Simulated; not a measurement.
# In4As4Ca2, PBEsol: a self-consistent calculation at fixed positions

Program: an electronic-structure code (development build), plane waves with its own PAW datasets. The cell is a known structure type with other elements put in, at an estimated volume, with no exact symmetry. It was generated, and needn't be a real material.

## Input

Lengths are in Å, energies in eV and positions fractional. Keys for the starting density, mixing and convergence are left out.

```yaml
crystal:
  lattice:
    - [4.42029364, 0.00239225, -0.04072325]
    - [-2.20807551, 3.53681009, -0.12909513]
    - [-0.17401808, -0.73745644, 18.11951821]
  atoms:
    - { symbol: In, position: [0.318289, 0.665999, 0.177971] }
    - { symbol: In, position: [0.672439, 0.341667, 0.672406] }
    - { symbol: In, position: [0.336997, 0.657717, 0.320637] }
    - { symbol: In, position: [0.673716, 0.350488, 0.825188] }
    - { symbol: As, position: [0.32618, 0.651765, 0.601738] }
    - { symbol: As, position: [0.641504, 0.312533, 0.104151] }
    - { symbol: As, position: [0.318793, 0.674428, 0.898139] }
    - { symbol: As, position: [0.68186, 0.361364, 0.390365] }
    - { symbol: Ca, position: [0.004225, 0.020262, 0.001743] }
    - { symbol: Ca, position: [0.010339, 0.964031, 0.498194] }
kpoints:
  mp_grid: { grid: [5, 5, 1], shift: [0.0, 0.5, 0.5] }
magnetization:
  spin_polarized: false
scf:
  occupations: { method: fermi_dirac }
  lower_state_search: "off"
hamiltonian:
  pseudopotentials: { kind: paw }
  xc: pbesol
basis:
  ecutwfc: 420
```

## Result

- Free energy: -44946.2932 eV per cell, -4494.6293 eV per atom (its zero depends on the PAW datasets)
- Energy extrapolated to zero smearing: -44946.2904 eV per cell
- Valence electrons: 132
- k-points at the start of the run: 13
- Spin: not polarised

Electrons near each atom are the smooth valence density's integral over a sphere (radii in Å: In 1.40, As 1.40, Ca 1.40). The spheres may overlap, only waves up to 11 Å⁻¹ are summed, and the values aren't ionic charges.

| Atom | Electrons |
|---|---|
| In 1 | 11.47 |
| In 2 | 11.43 |
| In 3 | 11.49 |
| In 4 | 11.41 |
| As 5 | 14.07 |
| As 6 | 14.04 |
| As 7 | 14.04 |
| As 8 | 14.07 |
| Ca 9 | 8.39 |
| Ca 10 | 8.41 |

Long-wave Fourier components of the smooth valence density, as its integral over the cell times exp(-iG·r), in electrons:

| h k l | d, Å | Re | Im |
|---|---|---|---|
| 0 0 1 | 18.070 | 0.25 | -1.33 |
| 0 0 2 | 9.035 | 3.97 | -0.10 |
| 0 0 3 | 6.023 | 1.22 | 2.54 |
| 0 0 4 | 4.518 | -39.4 | -1.84 |
| 1 -1 0 | 3.746 | -27.3 | -2.91 |
| 1 0 0 | 3.746 | -25.7 | -1.83 |
| 1 0 -1 | 3.712 | 2.47 | -2.73 |
| 1 -1 1 | 3.689 | 1.33 | 1.03 |
| 1 -1 -1 | 3.648 | -5.50 | 1.65 |
| 1 0 1 | 3.625 | -4.81 | 0.13 |
| 0 0 5 | 3.614 | -0.17 | 0.82 |
| 1 0 -2 | 3.536 | 18.4 | -3.59 |
| 0 1 0 | 3.529 | -29.4 | 1.26 |
| 0 1 -1 | 3.519 | 0.77 | -2.43 |

This state isn't known to be the ground state.
